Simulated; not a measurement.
# Co2As2, r2SCAN: a self-consistent calculation at fixed positions

Program: an electronic-structure code (development build), plane waves with its own PAW datasets. The cell is a known structure type with other elements put in, at an estimated volume. It was generated, and needn't be a real material.

## Input

Lengths are in Å, energies in eV and positions fractional. Keys for the starting density, mixing and convergence are left out.

```yaml
crystal:
  lattice:
    - [5.04974345, 2.52487173, 2.52487173]
    - [2.52487173, 5.04974345, 2.52487173]
    - [2.52487173, 2.52487173, 5.04974345]
  atoms:
    - { symbol: Co, position: [0.0, 0.0, 0.0], spin: 4.0 }
    - { symbol: Co, position: [0.5, 0.5, 0.5], spin: 4.0 }
    - { symbol: As, position: [0.25, 0.25, 0.25] }
    - { symbol: As, position: [0.75, 0.75, 0.75] }
kpoints:
  mp_grid: { grid: [6, 6, 6], shift: [0.5, 0.5, 0.5] }
magnetization:
  spin_polarized: true
scf:
  occupations: { method: fermi_dirac }
hamiltonian:
  pseudopotentials: { kind: paw }
  xc: r2scan
basis:
  ecutwfc: 500
```

## Result

- Free energy: -19991.1552 eV per cell, -4997.7888 eV per atom (its zero depends on the PAW datasets)
- Energy extrapolated to zero smearing: -19991.1113 eV per cell
- Valence electrons: 64
- k-points at the start of the run: 108 (the crystal's symmetry wasn't imposed)
- Spin: collinear
- Total spin moment of the cell: about 2.8 μB

Electrons near each atom are the smooth valence density's integral over a sphere (radii in Å: Co 1.39, As 1.40). The spheres may overlap, only waves up to 11 Å⁻¹ are summed, and the values aren't ionic charges. The spin moments are the program's own, from other spheres that don't overlap.

| Atom | Electrons | Spin moment, μB |
|---|---|---|
| Co 1 | 16.47 | 1.87 |
| Co 2 | 16.56 | 1.21 |
| As 3 | 14.18 | -0.09 |
| As 4 | 14.18 | -0.09 |

Long-wave Fourier components of the smooth valence density, as the integral over the cell of the density times exp(-iG·r), in electrons:

| h k l | d, Å | Re | Im |
|---|---|---|---|
| 1 1 1 | 5.831 | -0.05 | 0.00 |
| 0 0 1 | 3.045 | -0.08 | 0.00 |
| 1 0 0 | 3.045 | -0.08 | 0.00 |
| 0 1 0 | 3.045 | -0.08 | 0.00 |
| 2 2 2 | 2.916 | 5.08 | 0.00 |
| 1 0 1 | 2.916 | 5.04 | 0.00 |
| 0 1 1 | 2.916 | 5.04 | 0.00 |
| 1 1 0 | 2.916 | 5.04 | 0.00 |
| 1 1 2 | 2.525 | 40.4 | 0.00 |
| 2 1 1 | 2.525 | 40.4 | 0.00 |
| 1 2 1 | 2.525 | 40.4 | 0.00 |
| 2 2 3 | 1.944 | 0.04 | 0.00 |
| 3 2 2 | 1.944 | 0.04 | 0.00 |
| 2 3 2 | 1.944 | 0.04 | 0.00 |

This state isn't known to be the ground state.
